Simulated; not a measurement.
# LaRbO2, r2SCAN: a self-consistent calculation at fixed positions

Program: an electronic-structure code (development build), plane waves with its own PAW datasets. The cell is a known structure type with other elements put in, at an estimated volume, with no exact symmetry. It was generated, and needn't be a real material.

## Input

Lengths are in Å, energies in eV and positions fractional. Keys for the starting density, mixing and convergence are left out.

```yaml
crystal:
  lattice:
    - [3.6518669, -0.00646753, 0.05827506]
    - [-1.83153469, 3.10085072, 0.01589985]
    - [0.10576793, -1.97402022, 6.52731216]
  atoms:
    - { symbol: La, position: [0.540921, 0.01038, 0.493861] }
    - { symbol: Rb, position: [0.978152, 0.021903, 0.981509] }
    - { symbol: O, position: [0.272602, 0.44592, 0.658431] }
    - { symbol: O, position: [0.725346, 0.526049, 0.336029] }
kpoints:
  mp_grid: { grid: [6, 6, 3], shift: [0.5, 0.0, 0.5] }
magnetization:
  spin_polarized: false
scf:
  occupations: { method: fermi_dirac }
  lower_state_search: "off"
hamiltonian:
  pseudopotentials: { kind: paw }
  xc: r2scan
basis:
  ecutwfc: 500
```

## Result

- Free energy: -10685.0145 eV per cell, -2671.2536 eV per atom (its zero depends on the PAW datasets)
- Energy extrapolated to zero smearing: -10685.0145 eV per cell
- Valence electrons: 32
- k-points at the start of the run: 54
- Spin: not polarised

Electrons near each atom are the smooth valence density's integral over a sphere (radii in Å: La 1.40, Rb 1.40, O 0.95). The spheres may overlap, only waves up to 11 Å⁻¹ are summed, and the values aren't ionic charges.

| Atom | Electrons |
|---|---|
| La 1 | 8.56 |
| Rb 2 | 7.50 |
| O 3 | 5.73 |
| O 4 | 5.76 |

Long-wave Fourier components of the smooth valence density, as the integral over the cell of the density times exp(-iG·r), in electrons:

| h k l | d, Å | Re | Im |
|---|---|---|---|
| 0 0 1 | 6.553 | -7.56 | 0.42 |
| 0 0 2 | 3.276 | 4.80 | 1.25 |
| 1 0 0 | 3.120 | -1.28 | 1.70 |
| 1 -1 0 | 3.105 | 3.64 | 1.72 |
| 0 1 -1 | 3.046 | 2.77 | -0.43 |
| 1 -1 1 | 3.011 | -1.19 | 1.55 |
| 0 1 0 | 2.978 | -0.75 | -1.62 |
| 1 0 -1 | 2.955 | 0.92 | -1.00 |
| 1 0 1 | 2.697 | 14.7 | 0.35 |
| 1 -1 -1 | 2.637 | 11.5 | -0.66 |
| 0 1 -2 | 2.587 | 11.6 | -1.36 |
| 1 -1 2 | 2.474 | 5.04 | 1.57 |
| 0 1 1 | 2.467 | 5.89 | 0.59 |
| 1 0 -2 | 2.405 | 7.68 | 0.38 |

This state isn't known to be the ground state.
